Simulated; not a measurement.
# Cr2Re4, PBE: a self-consistent calculation at fixed positions

Program: an electronic-structure code (development build), plane waves with its own PAW datasets. The cell is a known structure type with other elements put in, at an estimated volume. It was generated, and needn't be a real material.

## Input

Lengths are in Å, energies in eV and positions fractional. Keys for the starting density, mixing and convergence are left out.

```yaml
crystal:
  lattice:
    - [4.96761, 0.0, 0.0]
    - [0.0, 5.665095, 0.0]
    - [0.0, 0.0, 2.696232]
  atoms:
    - { symbol: Cr, position: [0.0, 0.0, 0.0] }
    - { symbol: Cr, position: [0.5, 0.5, 0.5] }
    - { symbol: Re, position: [0.1764, 0.3638, 0.0] }
    - { symbol: Re, position: [0.8236, 0.6362, 0.0] }
    - { symbol: Re, position: [0.6764, 0.1362, 0.5] }
    - { symbol: Re, position: [0.3236, 0.8638, 0.5] }
kpoints:
  mp_grid: { grid: [4, 3, 7], shift: [0.5, 0.5, 0.0] }
magnetization:
  spin_polarized: false
scf:
  occupations: { method: fermi_dirac }
  lower_state_search: "off"
hamiltonian:
  pseudopotentials: { kind: paw }
  xc: pbe
basis:
  ecutwfc: 420
```

## Result

- Free energy: -50217.5836 eV per cell, -8369.5973 eV per atom (its zero depends on the PAW datasets)
- Energy extrapolated to zero smearing: -50217.4829 eV per cell
- Valence electrons: 88
- k-points at the start of the run: 16
- Spin: not polarised

Electrons near each atom are the smooth valence density's integral over a sphere (radii in Å: Cr 1.40, Re 1.40). The spheres may overlap, only waves up to 11 Å⁻¹ are summed, and the values aren't ionic charges.

| Atom | Electrons |
|---|---|
| Cr 1 | 15.67 |
| Cr 2 | 15.67 |
| Re 3 | 14.51 |
| Re 4 | 14.51 |
| Re 5 | 14.51 |
| Re 6 | 14.51 |

Long-wave Fourier components of the smooth valence density, as its integral over the cell times exp(-iG·r), in electrons:

| h k l | d, Å | Re | Im |
|---|---|---|---|
| 1 1 0 | 3.735 | 9.70 | 0.00 |
| 1 -1 0 | 3.735 | 9.70 | 0.00 |
| 0 2 0 | 2.833 | 14.0 | 0.00 |
| 2 0 0 | 2.484 | 0.71 | 0.00 |
| 1 2 0 | 2.461 | 23.0 | 0.00 |
| 1 -2 0 | 2.461 | -23.0 | 0.00 |
| 0 1 1 | 2.435 | -0.56 | 0.00 |
| 0 1 -1 | 2.435 | -0.56 | 0.00 |
| 1 0 1 | 2.370 | 26.7 | 0.00 |
| 1 0 -1 | 2.370 | 26.7 | 0.00 |
| 2 1 0 | 2.275 | -13.8 | 0.00 |
| 2 -1 0 | 2.275 | 13.8 | 0.00 |
| 1 1 1 | 2.186 | -14.5 | 0.00 |
| 1 1 -1 | 2.186 | -14.5 | 0.00 |

This state isn't known to be the ground state.
